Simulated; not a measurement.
# Ti2Gd2Nb2, a composed functional: a self-consistent calculation at fixed positions

Program: an electronic-structure code (development build), plane waves with its own PAW datasets. The cell is a known structure type with other elements put in, then strained and with its atoms displaced. It was generated, and needn't be a real material.

## Input

Lengths are in Å, energies in eV and positions fractional. Keys for the starting density, mixing and convergence are left out.

```yaml
crystal:
  lattice:
    - [4.052333, -0.006344, -0.004549]
    - [-0.006344, 4.072978, 0.007346]
    - [-0.00859, 0.013871, 7.683219]
  atoms:
    - { symbol: Ti, position: [0.792521, 0.257564, 0.004472] }
    - { symbol: Ti, position: [0.286455, 0.769969, 0.974998] }
    - { symbol: Gd, position: [0.274298, 0.240946, 0.65566] }
    - { symbol: Gd, position: [0.748204, 0.77386, 0.353561] }
    - { symbol: Nb, position: [0.225848, 0.208448, 0.238503] }
    - { symbol: Nb, position: [0.770187, 0.741876, 0.764479] }
kpoints:
  mp_grid: { grid: [5, 5, 3], shift: [0.0, 0.5, 0.0] }
magnetization:
  spin_polarized: false
scf:
  occupations: { method: fermi_dirac }
  lower_state_search: "off"
hamiltonian:
  pseudopotentials: { kind: paw }
  xc: { exchange: { b88: 0.81, slater: 0.19 }, correlation: pbe }
basis:
  ecutwfc: 420
```

## Result

- Free energy: -32640.7008 eV per cell, -5440.1168 eV per atom (its zero depends on the PAW datasets)
- Energy extrapolated to zero smearing: -32639.9071 eV per cell
- Valence electrons: 86
- k-points at the start of the run: 38
- Spin: not polarised

Electrons near each atom are the smooth valence density's integral over a sphere (radii in Å: Ti 1.40, Gd 1.40, Nb 1.40). The spheres may overlap, only waves up to 11 Å⁻¹ are summed, and the values aren't ionic charges.

| Atom | Electrons |
|---|---|
| Ti 1 | 11.11 |
| Ti 2 | 11.13 |
| Gd 3 | 16.02 |
| Gd 4 | 16.02 |
| Nb 5 | 11.56 |
| Nb 6 | 11.65 |

Long-wave Fourier components of the smooth valence density, as its integral over the cell times exp(-iG·r), in electrons:

| h k l | d, Å | Re | Im |
|---|---|---|---|
| 0 0 1 | 7.683 | 4.80 | 1.95 |
| 0 1 0 | 4.073 | 5.31 | 0.11 |
| 1 0 0 | 4.052 | 0.71 | 0.10 |
| 0 0 2 | 3.842 | -8.28 | 3.01 |
| 0 1 1 | 3.604 | 1.32 | -3.71 |
| 0 1 -1 | 3.593 | -2.75 | 2.75 |
| 1 0 -1 | 3.588 | -3.33 | 1.52 |
| 1 0 1 | 3.581 | 6.61 | -2.45 |
| 1 -1 0 | 2.877 | 18.8 | -0.06 |
| 1 1 0 | 2.868 | -19.1 | -4.34 |
| 0 1 2 | 2.800 | -24.5 | 1.45 |
| 1 0 -2 | 2.791 | 17.4 | 0.63 |
| 0 1 -2 | 2.790 | 21.7 | -0.32 |
| 1 0 2 | 2.785 | -18.9 | 1.95 |

This state isn't known to be the ground state.
